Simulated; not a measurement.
# Pt6Eu2P2, PBE: a self-consistent calculation at fixed positions

Program: an electronic-structure code (development build), plane waves with its own PAW datasets. The cell is strained, with displaced atoms. It was generated, and needn't be a real material.

## Input

Lengths are in Å, energies in eV and positions fractional. Keys for the starting density, mixing and convergence are left out.

```yaml
crystal:
  lattice:
    - [5.807253, 0.014932, 0.051216]
    - [0.014932, 5.812719, 0.009367]
    - [0.04833, 0.008839, 5.434081]
  atoms:
    - { symbol: Pt, position: [0.990621, 0.51251, 0.1982] }
    - { symbol: Pt, position: [0.500089, 0.999983, 0.834947] }
    - { symbol: Pt, position: [0.282448, 0.226121, 0.435812] }
    - { symbol: Pt, position: [0.270368, 0.719115, 0.474968] }
    - { symbol: Pt, position: [0.743625, 0.745977, 0.515773] }
    - { symbol: Pt, position: [0.794605, 0.232318, 0.558585] }
    - { symbol: Eu, position: [0.992729, 0.023683, 0.014743] }
    - { symbol: Eu, position: [0.495883, 0.514195, 0.983557] }
    - { symbol: P, position: [0.954189, 0.526886, 0.696807] }
    - { symbol: P, position: [0.489579, 0.955871, 0.319444] }
kpoints:
  mp_grid: { grid: [3, 3, 4], shift: [0.5, 0.0, 0.0] }
magnetization:
  spin_polarized: false
scf:
  occupations: { method: fermi_dirac }
  lower_state_search: "off"
hamiltonian:
  pseudopotentials: { kind: paw }
  xc: pbe
basis:
  ecutwfc: 420
```

## Result

- Free energy: -94174.3261 eV per cell, -9417.4326 eV per atom (its zero depends on the PAW datasets)
- Energy extrapolated to zero smearing: -94173.4195 eV per cell
- Valence electrons: 152
- k-points at the start of the run: 19
- Spin: not polarised

Electrons near each atom are the smooth valence density's integral over a sphere (radii in Å: Pt 1.40, Eu 1.40, P 1.39). The spheres may overlap, only waves up to 11 Å⁻¹ are summed, and the values aren't ionic charges.

| Atom | Electrons |
|---|---|
| Pt 1 | 17.17 |
| Pt 2 | 17.10 |
| Pt 3 | 17.24 |
| Pt 4 | 17.43 |
| Pt 5 | 17.64 |
| Pt 6 | 17.28 |
| Eu 7 | 14.72 |
| Eu 8 | 14.73 |
| P 9 | 5.91 |
| P 10 | 6.22 |

Long-wave Fourier components of the smooth valence density, as its integral over the cell times exp(-iG·r), in electrons:

| h k l | d, Å | Re | Im |
|---|---|---|---|
| 0 1 0 | 5.813 | 0.51 | 2.02 |
| 1 0 0 | 5.806 | -1.65 | 1.86 |
| 0 0 1 | 5.433 | -21.0 | -2.43 |
| 1 1 0 | 4.119 | -8.81 | -4.70 |
| 1 -1 0 | 4.098 | -7.64 | 6.12 |
| 1 0 1 | 4.003 | -14.4 | -18.7 |
| 0 1 1 | 3.976 | 3.19 | 14.5 |
| 0 1 -1 | 3.963 | 0.60 | -19.5 |
| 1 0 -1 | 3.933 | 12.3 | 18.9 |
| 1 1 1 | 3.306 | 13.2 | 6.87 |
| 1 -1 1 | 3.288 | 8.40 | -5.62 |
| 1 1 -1 | 3.259 | 11.2 | -6.66 |
| 1 -1 -1 | 3.256 | 14.1 | 2.84 |
| 0 2 0 | 2.906 | 1.26 | -15.7 |

This state isn't known to be the ground state.
